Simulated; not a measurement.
# V2Hg8Ce2, r2SCAN: a self-consistent calculation at fixed positions

Program: an electronic-structure code (development build), plane waves with its own PAW datasets. The cell is a known structure type with other elements put in, at an estimated volume. It was generated, and needn't be a real material.

## Input

Lengths are in Å, energies in eV and positions fractional. Keys for the starting density, mixing and convergence are left out.

```yaml
crystal:
  lattice:
    - [-4.568156, 4.568156, 4.036506]
    - [4.568156, -4.568156, 4.036506]
    - [4.568156, 4.568156, -4.036506]
  atoms:
    - { symbol: V, position: [0.5, 0.5, 0.0] }
    - { symbol: V, position: [0.25, 0.75, 0.5] }
    - { symbol: Hg, position: [0.514, 0.328, 0.186] }
    - { symbol: Hg, position: [0.078, 0.392, 0.314] }
    - { symbol: Hg, position: [0.142, 0.328, 0.814] }
    - { symbol: Hg, position: [0.078, 0.764, 0.686] }
    - { symbol: Hg, position: [0.236, 0.922, 0.314] }
    - { symbol: Hg, position: [0.672, 0.486, 0.814] }
    - { symbol: Hg, position: [0.608, 0.922, 0.686] }
    - { symbol: Hg, position: [0.672, 0.858, 0.186] }
    - { symbol: Ce, position: [0.0, 0.0, 0.0] }
    - { symbol: Ce, position: [0.75, 0.25, 0.5] }
kpoints:
  mp_grid: { grid: [3, 3, 3], shift: [0.0, 0.0, 0.0] }
magnetization:
  spin_polarized: false
scf:
  occupations: { method: fermi_dirac }
  lower_state_search: standard
hamiltonian:
  pseudopotentials: { kind: paw }
  xc: r2scan
basis:
  ecutwfc: 500
```

## Result

- Free energy: -129620.9813 eV per cell, -10801.7484 eV per atom (its zero depends on the PAW datasets)
- Energy extrapolated to zero smearing: -129620.6202 eV per cell
- Valence electrons: 210
- k-points at the start of the run: 6
- Spin: not polarised

Electrons near each atom are the smooth valence density's integral over a sphere (radii in Å: V 1.40, Hg 1.40, Ce 1.40). The spheres may overlap, only waves up to 11 Å⁻¹ are summed, and the values aren't ionic charges.

| Atom | Electrons |
|---|---|
| V 1 | 13.48 |
| V 2 | 13.48 |
| Hg 3 | 18.85 |
| Hg 4 | 18.85 |
| Hg 5 | 18.85 |
| Hg 6 | 18.85 |
| Hg 7 | 18.85 |
| Hg 8 | 18.85 |
| Hg 9 | 18.85 |
| Hg 10 | 18.85 |
| Ce 11 | 9.39 |
| Ce 12 | 9.39 |

Long-wave Fourier components of the smooth valence density, as its integral over the cell times exp(-iG·r), in electrons:

| h k l | d, Å | Re | Im |
|---|---|---|---|
| 0 1 0 | 6.050 | -6.52 | 6.52 |
| 0 1 -1 | 6.050 | -6.52 | -6.52 |
| 1 0 0 | 6.050 | -6.52 | -6.52 |
| 1 0 -1 | 6.050 | -6.52 | 6.52 |
| 1 -1 1 | 4.568 | 55.6 | 0.00 |
| 1 -1 -1 | 4.568 | 55.6 | 0.00 |
| 0 1 1 | 3.646 | -26.8 | -26.8 |
| 0 1 -2 | 3.646 | -26.8 | 26.8 |
| 1 0 1 | 3.646 | -26.8 | 26.8 |
| 1 0 -2 | 3.646 | -26.8 | -26.8 |
| 1 -2 0 | 3.646 | -26.8 | 26.8 |
| 1 -2 1 | 3.646 | -26.8 | -26.8 |
| 2 -1 0 | 3.646 | -26.8 | 26.8 |
| 2 -1 -1 | 3.646 | -26.8 | -26.8 |

This state isn't known to be the ground state.
